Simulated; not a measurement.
# Ga5Ti5Si2Re, PBE: a self-consistent calculation at fixed positions

Program: an electronic-structure code (development build), plane waves with its own PAW datasets. The cell is a stack of two films. It was generated, and needn't be a real material.

## Input

Lengths are in Å, energies in eV and positions fractional. Keys for the starting density, mixing and convergence are left out.

```yaml
crystal:
  lattice:
    - [3.156619, 0.008895, 0.008149]
    - [-0.008918, -3.157898, 0.0032]
    - [0.052779, -0.020674, 20.480547]
  atoms:
    - { symbol: Ga, position: [0.240484, 0.618985, 0.047496] }
    - { symbol: Ga, position: [0.315642, 0.638055, 0.199373] }
    - { symbol: Ga, position: [0.202741, 0.603052, 0.356579] }
    - { symbol: Ga, position: [0.189193, 0.627191, 0.519525] }
    - { symbol: Ga, position: [0.2012, 0.577542, 0.678087] }
    - { symbol: Ti, position: [0.616384, 0.097597, 0.118593] }
    - { symbol: Ti, position: [0.742169, 0.133755, 0.272735] }
    - { symbol: Ti, position: [0.785195, 0.996521, 0.440999] }
    - { symbol: Ti, position: [0.668323, 0.127331, 0.609091] }
    - { symbol: Ti, position: [0.731675, 0.122307, 0.755766] }
    - { symbol: Si, position: [0.743107, 0.442504, 0.90816] }
    - { symbol: Si, position: [0.189957, 0.974688, 0.965065] }
    - { symbol: Re, position: [0.278225, 0.974282, 0.849436] }
kpoints:
  mp_grid: { grid: [6, 6, 1], shift: [0.5, 0.5, 0.5] }
magnetization:
  spin_polarized: false
scf:
  occupations: { method: fermi_dirac }
  lower_state_search: "off"
hamiltonian:
  pseudopotentials: { kind: paw }
  xc: pbe
basis:
  ecutwfc: 420
```

## Result

- Free energy: -43551.9505 eV per cell, -3350.1500 eV per atom (its zero depends on the PAW datasets)
- Energy extrapolated to zero smearing: -43551.7430 eV per cell
- Valence electrons: 148
- k-points at the start of the run: 18
- Spin: not polarised

Electrons near each atom are the smooth valence density's integral over a sphere (radii in Å: Ga 1.40, Ti 1.40, Si 1.40, Re 1.40). The spheres may overlap, only waves up to 11 Å⁻¹ are summed, and the values aren't ionic charges.

| Atom | Electrons |
|---|---|
| Ga 1 | 12.68 |
| Ga 2 | 12.42 |
| Ga 3 | 12.20 |
| Ga 4 | 12.26 |
| Ga 5 | 12.40 |
| Ti 6 | 11.11 |
| Ti 7 | 10.91 |
| Ti 8 | 10.93 |
| Ti 9 | 10.94 |
| Ti 10 | 11.10 |
| Si 11 | 4.01 |
| Si 12 | 4.09 |
| Re 13 | 14.01 |

Long-wave Fourier components of the smooth valence density, as its integral over the cell times exp(-iG·r), in electrons:

| h k l | d, Å | Re | Im |
|---|---|---|---|
| 0 0 1 | 20.480 | -7.10 | -2.69 |
| 0 0 2 | 10.240 | -8.68 | -7.68 |
| 0 0 3 | 6.827 | -4.67 | -6.23 |
| 0 0 4 | 5.120 | -4.99 | -4.73 |
| 0 0 5 | 4.096 | -4.70 | -13.2 |
| 0 0 6 | 3.413 | 5.60 | -12.4 |
| 0 1 0 | 3.158 | 3.16 | 10.8 |
| 1 0 0 | 3.156 | -4.32 | -18.8 |
| 1 0 1 | 3.122 | -10.8 | -4.19 |
| 0 1 1 | 3.122 | 12.0 | 7.08 |
| 0 1 -1 | 3.120 | -3.28 | -10.5 |
| 1 0 -1 | 3.117 | -9.98 | -11.1 |
| 1 0 2 | 3.021 | 6.91 | 3.35 |
| 0 1 2 | 3.019 | -6.75 | 21.9 |

This state isn't known to be the ground state.
